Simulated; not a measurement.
# SmOCl, a composed functional: a self-consistent calculation at fixed positions

Program: an electronic-structure code (development build), plane waves with its own PAW datasets. The system is an isolated atom, molecule or cluster in a periodic box.

## Input

Lengths are in Å, energies in eV and positions fractional. Keys for the starting density, mixing and convergence are left out.

```yaml
crystal:
  lattice:
    - [14.266216, 0.0, 0.0]
    - [0.0, 14.266216, 0.0]
    - [0.0, 0.0, 14.266216]
  atoms:
    - { symbol: Sm, position: [0.5, 0.5, 0.5], spin: 5 }
    - { symbol: O, position: [0.621800031, 0.5, 0.584496399] }
    - { symbol: Cl, position: [0.328581781, 0.5, 0.61891805] }
kpoints:
  mp_grid: { grid: [1, 1, 1], shift: [0.0, 0.0, 0.0] }
magnetization:
  spin_polarized: true
scf:
  occupations: { method: gaussian, width: 0.0642 }
hamiltonian:
  pseudopotentials: { kind: paw }
  xc:
    exchange: { pbe: { weight: 1.0, kappa: 1.022, mu: 0.1675 } }
    correlation: lda
total_charge: 1
basis:
  ecutwfc: 420
```

## Result

- Free energy: -9911.9122 eV per cell, -3303.9707 eV per atom (its zero depends on the PAW datasets)
- Energy extrapolated to zero smearing: -9911.8977 eV per cell
- Valence electrons: 28
- k-points at the start of the run: 1
- Spin: collinear
- Total spin moment of the cell: about 4.0 μB

Electrons near each atom are the smooth valence density's integral over a sphere (radii in Å: Sm 1.40, O 0.95, Cl 1.28). The spheres may overlap, only waves up to 11 Å⁻¹ are summed, and the values aren't ionic charges. The spin moments are the program's own, from other spheres that don't overlap.

| Atom | Electrons | Spin moment, μB |
|---|---|---|
| Sm 1 | 13.65 | 5.17 |
| O 2 | 5.34 | -0.90 |
| Cl 3 | 5.98 | -0.44 |

Long-wave Fourier components of the smooth valence density, as its integral over the cell times exp(-iG·r), in electrons:

| h k l | d, Å | Re | Im |
|---|---|---|---|
| 0 0 1 | 14.266 | -24.6 | 7.93 |
| 0 1 0 | 14.266 | -27.3 | 0.00 |
| 1 0 0 | 14.266 | -21.9 | -1.81 |
| 0 1 1 | 10.088 | 24.1 | -7.71 |
| 0 1 -1 | 10.088 | 24.1 | 7.71 |
| 1 0 1 | 10.088 | 21.8 | -3.78 |
| 1 0 -1 | 10.088 | 18.1 | 5.21 |
| 1 1 0 | 10.088 | 21.4 | 1.68 |
| 1 -1 0 | 10.088 | 21.4 | 1.68 |
| 1 1 1 | 8.237 | -21.3 | 3.74 |
| 1 1 -1 | 8.237 | -17.8 | -5.01 |
| 1 -1 1 | 8.237 | -21.3 | 3.74 |
| 1 -1 -1 | 8.237 | -17.8 | -5.01 |
| 0 0 2 | 7.133 | 16.6 | -11.6 |

This state isn't known to be the ground state.
